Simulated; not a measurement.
# CeAg2O4, PBE: a self-consistent calculation at fixed positions

Program: an electronic-structure code (development build), plane waves with its own PAW datasets. The cell is a known structure type with other elements put in, then strained and with its atoms displaced. It was generated, and needn't be a real material.

## Input

Lengths are in Å, energies in eV and positions fractional. Keys for the starting density, mixing and convergence are left out.

```yaml
crystal:
  lattice:
    - [3.671175, 0.048491, -0.030281]
    - [-1.793593, 3.191373, -0.028445]
    - [-0.10216, -2.267005, 9.103184]
  atoms:
    - { symbol: Ce, position: [0.991174, 0.98305, 0.003208] }
    - { symbol: Ag, position: [0.21459, 0.4134, 0.641376] }
    - { symbol: Ag, position: [0.798094, 0.574733, 0.358384] }
    - { symbol: O, position: [0.141705, 0.26133, 0.38944] }
    - { symbol: O, position: [0.876731, 0.759617, 0.616493] }
    - { symbol: O, position: [0.289918, 0.587031, 0.878219] }
    - { symbol: O, position: [0.71472, 0.414881, 0.123158] }
kpoints:
  mp_grid: { grid: [6, 6, 2], shift: [0.5, 0.0, 0.0] }
magnetization:
  spin_polarized: false
scf:
  occupations: { method: fermi_dirac }
  lower_state_search: "off"
hamiltonian:
  pseudopotentials: { kind: paw }
  xc: pbe
basis:
  ecutwfc: 420
```

## Result

- Free energy: -24024.7550 eV per cell, -3432.1079 eV per atom (its zero depends on the PAW datasets)
- Energy extrapolated to zero smearing: -24024.6171 eV per cell
- Valence electrons: 74
- k-points at the start of the run: 36
- Spin: not polarised

Electrons near each atom are the smooth valence density's integral over a sphere (radii in Å: Ce 1.40, Ag 1.40, O 0.95). The spheres may overlap, only waves up to 11 Å⁻¹ are summed, and the values aren't ionic charges.

| Atom | Electrons |
|---|---|
| Ce 1 | 9.33 |
| Ag 2 | 18.14 |
| Ag 3 | 18.13 |
| O 4 | 5.52 |
| O 5 | 5.53 |
| O 6 | 5.63 |
| O 7 | 5.64 |

Long-wave Fourier components of the smooth valence density, as its integral over the cell times exp(-iG·r), in electrons:

| h k l | d, Å | Re | Im |
|---|---|---|---|
| 0 0 1 | 9.071 | -12.6 | -0.10 |
| 0 0 2 | 4.535 | 2.99 | -0.35 |
| 0 1 -1 | 3.202 | 13.2 | 0.51 |
| 1 0 0 | 3.191 | 15.8 | -0.29 |
| 1 0 -1 | 3.156 | -26.9 | 1.42 |
| 1 -1 0 | 3.131 | 15.0 | -0.69 |
| 0 1 0 | 3.109 | -25.6 | -0.26 |
| 1 -1 1 | 3.070 | -27.4 | 1.55 |
| 0 0 3 | 3.024 | 26.0 | -0.43 |
| 0 1 -2 | 2.937 | 16.2 | 1.48 |
| 1 0 1 | 2.882 | 14.5 | 0.15 |
| 1 -1 -1 | 2.861 | 14.1 | -1.50 |
| 1 0 -2 | 2.807 | 11.5 | -0.33 |
| 0 1 1 | 2.736 | 11.9 | 1.70 |

This state isn't known to be the ground state.
